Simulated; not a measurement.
# Cl6SnH2, a composed functional: a self-consistent calculation at fixed positions

Program: an electronic-structure code (development build), plane waves with its own PAW datasets. The cell is a known structure type with other elements put in, at an estimated volume. It was generated, and needn't be a real material.

## Input

Lengths are in Å, energies in eV and positions fractional. Keys for the starting density, mixing and convergence are left out.

```yaml
crystal:
  lattice:
    - [0.0, 4.634865, 4.634865]
    - [4.634865, 0.0, 4.634865]
    - [4.634865, 4.634865, 0.0]
  atoms:
    - { symbol: Cl, position: [0.74535, 0.25465, 0.25465] }
    - { symbol: Cl, position: [0.25465, 0.74535, 0.25465] }
    - { symbol: Cl, position: [0.25465, 0.74535, 0.74535] }
    - { symbol: Cl, position: [0.74535, 0.25465, 0.74535] }
    - { symbol: Cl, position: [0.25465, 0.25465, 0.74535] }
    - { symbol: Cl, position: [0.74535, 0.74535, 0.25465] }
    - { symbol: Sn, position: [0.5, 0.5, 0.5] }
    - { symbol: H, position: [0.25, 0.25, 0.25] }
    - { symbol: H, position: [0.75, 0.75, 0.75] }
kpoints:
  mp_grid: { grid: [2, 2, 2], shift: [0, 0, 0] }
magnetization:
  spin_polarized: false
scf:
  occupations: { method: fermi_dirac, width: 0.1432 }
hamiltonian:
  pseudopotentials: { kind: paw }
  xc:
    exchange: pbe
    correlation: pbe
    exx: [{ coeff: 0.256, omega: 1.166 }, { coeff: 0.054 }]
basis:
  ecutwfc: 420
```

## Result

The hybrid ran on the mesh above. Its free energy and density were then corrected to a 4×4×4 mesh, by adding the change that a PBE run showed between the two meshes.

- Free energy: -12534.7618 eV per cell, -1392.7513 eV per atom (its zero depends on the PAW datasets)
- Valence electrons: 58
- k-points at the start of the run: 3
- Spin: not polarised

Electrons near each atom are the smooth valence density's integral over a sphere (radii in Å: Cl 1.28, Sn 1.40, H 0.66). The spheres may overlap, only waves up to 11 Å⁻¹ are summed, and the values aren't ionic charges.

| Atom | Electrons |
|---|---|
| Cl 1 | 6.23 |
| Cl 2 | 6.23 |
| Cl 3 | 6.23 |
| Cl 4 | 6.23 |
| Cl 5 | 6.23 |
| Cl 6 | 6.23 |
| Sn 7 | 12.94 |
| H 8 | 0.31 |
| H 9 | 0.31 |

Long-wave Fourier components of the smooth valence density, as the integral over the cell of the density times exp(-iG·r), in electrons:

| h k l | d, Å | Re | Im |
|---|---|---|---|
| 0 0 1 | 5.352 | -12.3 | 0.00 |
| 0 1 0 | 5.352 | -12.3 | 0.00 |
| 1 0 0 | 5.352 | -12.3 | 0.00 |
| 1 1 1 | 5.352 | -12.3 | 0.00 |
| 0 1 1 | 4.635 | 19.8 | 0.00 |
| 1 0 1 | 4.635 | 19.8 | 0.00 |
| 1 1 0 | 4.635 | 19.8 | 0.00 |
| 1 2 1 | 3.277 | 1.66 | 0.00 |
| 2 1 1 | 3.277 | 1.66 | 0.00 |
| 0 1 -1 | 3.277 | 1.66 | 0.00 |
| 1 0 -1 | 3.277 | 1.66 | 0.00 |
| 1 1 2 | 3.277 | 1.66 | 0.00 |
| 1 -1 0 | 3.277 | 1.66 | 0.00 |
| 0 1 2 | 2.795 | -7.42 | 0.00 |

This state isn't known to be the ground state.
